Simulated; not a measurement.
# ScTa, PBE with spin-orbit coupling: a self-consistent calculation at fixed positions

Program: an electronic-structure code (development build), plane waves with its own PAW datasets. The cell is a known structure type with other elements put in, at an estimated volume. It was generated, and needn't be a real material.

## Input

Lengths are in Å, energies in eV and positions fractional. Keys for the starting density, mixing and convergence are left out.

```yaml
crystal:
  lattice:
    - [0.0, 2.735785, 2.735785]
    - [2.735785, 0.0, 2.735785]
    - [2.735785, 2.735785, 0.0]
  atoms:
    - { symbol: Sc, position: [0.0, 0.0, 0.0] }
    - { symbol: Ta, position: [0.5, 0.5, 0.5] }
kpoints:
  mp_grid: { grid: [6, 6, 6], shift: [0.0, 0.0, 0.0] }
magnetization:
  noncollinear: true
  spin_orbit: true
scf:
  occupations: { method: gaussian, width: 0.0369 }
hamiltonian:
  pseudopotentials: { kind: paw_fr }
  xc: pbe
basis:
  ecutwfc: 420
```

## Result

- Free energy: -12087.8399 eV per cell, -6043.9200 eV per atom (its zero depends on the PAW datasets)
- Energy extrapolated to zero smearing: -12087.8371 eV per cell
- Valence electrons: 24
- k-points at the start of the run: 16
- Spin: spinor wavefunctions, with every site's spin moment under 0.01 μB

Electrons near each atom are the smooth valence density's integral over a sphere (radii in Å: Sc 1.40, Ta 1.40). The spheres may overlap, only waves up to 11 Å⁻¹ are summed, and the values aren't ionic charges.

| Atom | Electrons |
|---|---|
| Sc 1 | 10.00 |
| Ta 2 | 11.23 |

Long-wave Fourier components of the smooth valence density, as its integral over the cell times exp(-iG·r), in electrons:

| h k l | d, Å | Re | Im |
|---|---|---|---|
| 0 0 1 | 3.159 | -0.28 | 0.00 |
| 0 1 0 | 3.159 | -0.28 | 0.00 |
| 1 0 0 | 3.159 | -0.28 | 0.00 |
| 1 1 1 | 3.159 | -0.28 | 0.00 |
| 0 1 1 | 2.736 | 11.6 | 0.00 |
| 1 0 1 | 2.736 | 11.6 | 0.00 |
| 1 1 0 | 2.736 | 11.6 | 0.00 |
| 0 1 -1 | 1.935 | 7.17 | 0.00 |
| 1 0 -1 | 1.935 | 7.17 | 0.00 |
| 1 1 2 | 1.935 | 7.17 | 0.00 |
| 1 2 1 | 1.935 | 7.17 | 0.00 |
| 1 -1 0 | 1.935 | 7.17 | 0.00 |
| 2 1 1 | 1.935 | 7.17 | 0.00 |
| 0 1 2 | 1.650 | 0.80 | 0.00 |

This state isn't known to be the ground state.
